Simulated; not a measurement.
# Lu2Ni4, PBE: a self-consistent calculation at fixed positions

Program: an electronic-structure code (development build), plane waves with its own PAW datasets. The cell is strained, with displaced atoms. It was generated, and needn't be a real material.

## Input

Lengths are in Å, energies in eV and positions fractional. Keys for the starting density, mixing and convergence are left out.

```yaml
crystal:
  lattice:
    - [0.028326, 3.695701, 3.449978]
    - [3.497578, -0.004417, 3.482721]
    - [3.492534, 3.7234, 0.000627]
  atoms:
    - { symbol: Lu, position: [0.013357, 0.989464, 0.013718] }
    - { symbol: Lu, position: [0.239323, 0.251976, 0.269681] }
    - { symbol: Ni, position: [0.642269, 0.622087, 0.614778] }
    - { symbol: Ni, position: [0.128246, 0.637827, 0.60827] }
    - { symbol: Ni, position: [0.623553, 0.642464, 0.120793] }
    - { symbol: Ni, position: [0.612899, 0.148579, 0.619233] }
kpoints:
  mp_grid: { grid: [5, 5, 5], shift: [0.5, 0.0, 0.0] }
magnetization:
  spin_polarized: false
scf:
  occupations: { method: fermi_dirac }
  lower_state_search: "off"
hamiltonian:
  pseudopotentials: { kind: paw }
  xc: pbe
basis:
  ecutwfc: 420
```

## Result

- Free energy: -52826.5551 eV per cell, -8804.4259 eV per atom (its zero depends on the PAW datasets)
- Energy extrapolated to zero smearing: -52826.4847 eV per cell
- Valence electrons: 122
- k-points at the start of the run: 63
- Spin: not polarised

Electrons near each atom are the smooth valence density's integral over a sphere (radii in Å: Lu 1.40, Ni 1.38). The spheres may overlap, only waves up to 11 Å⁻¹ are summed, and the values aren't ionic charges.

| Atom | Electrons |
|---|---|
| Lu 1 | 23.01 |
| Lu 2 | 23.03 |
| Ni 3 | 17.84 |
| Ni 4 | 17.85 |
| Ni 5 | 17.82 |
| Ni 6 | 17.83 |

Long-wave Fourier components of the smooth valence density, as its integral over the cell times exp(-iG·r), in electrons:

| h k l | d, Å | Re | Im |
|---|---|---|---|
| 0 1 0 | 4.114 | -1.81 | 3.39 |
| 1 1 1 | 4.107 | -1.34 | -3.00 |
| 0 0 1 | 4.103 | -6.20 | -1.84 |
| 1 0 0 | 4.062 | -0.39 | 0.10 |
| 1 0 1 | 3.712 | -1.04 | -2.12 |
| 0 1 1 | 3.481 | 4.58 | 2.07 |
| 1 1 0 | 3.466 | -0.24 | -1.32 |
| 1 1 2 | 2.547 | 30.2 | -4.39 |
| 0 1 -1 | 2.545 | 30.6 | 5.16 |
| 1 -1 0 | 2.531 | 30.6 | -4.69 |
| 2 1 1 | 2.522 | 30.4 | -1.33 |
| 1 2 1 | 2.468 | 30.0 | -2.64 |
| 1 0 -1 | 2.444 | 29.6 | 3.00 |
| 1 0 2 | 2.217 | 31.6 | 26.5 |

This state isn't known to be the ground state.
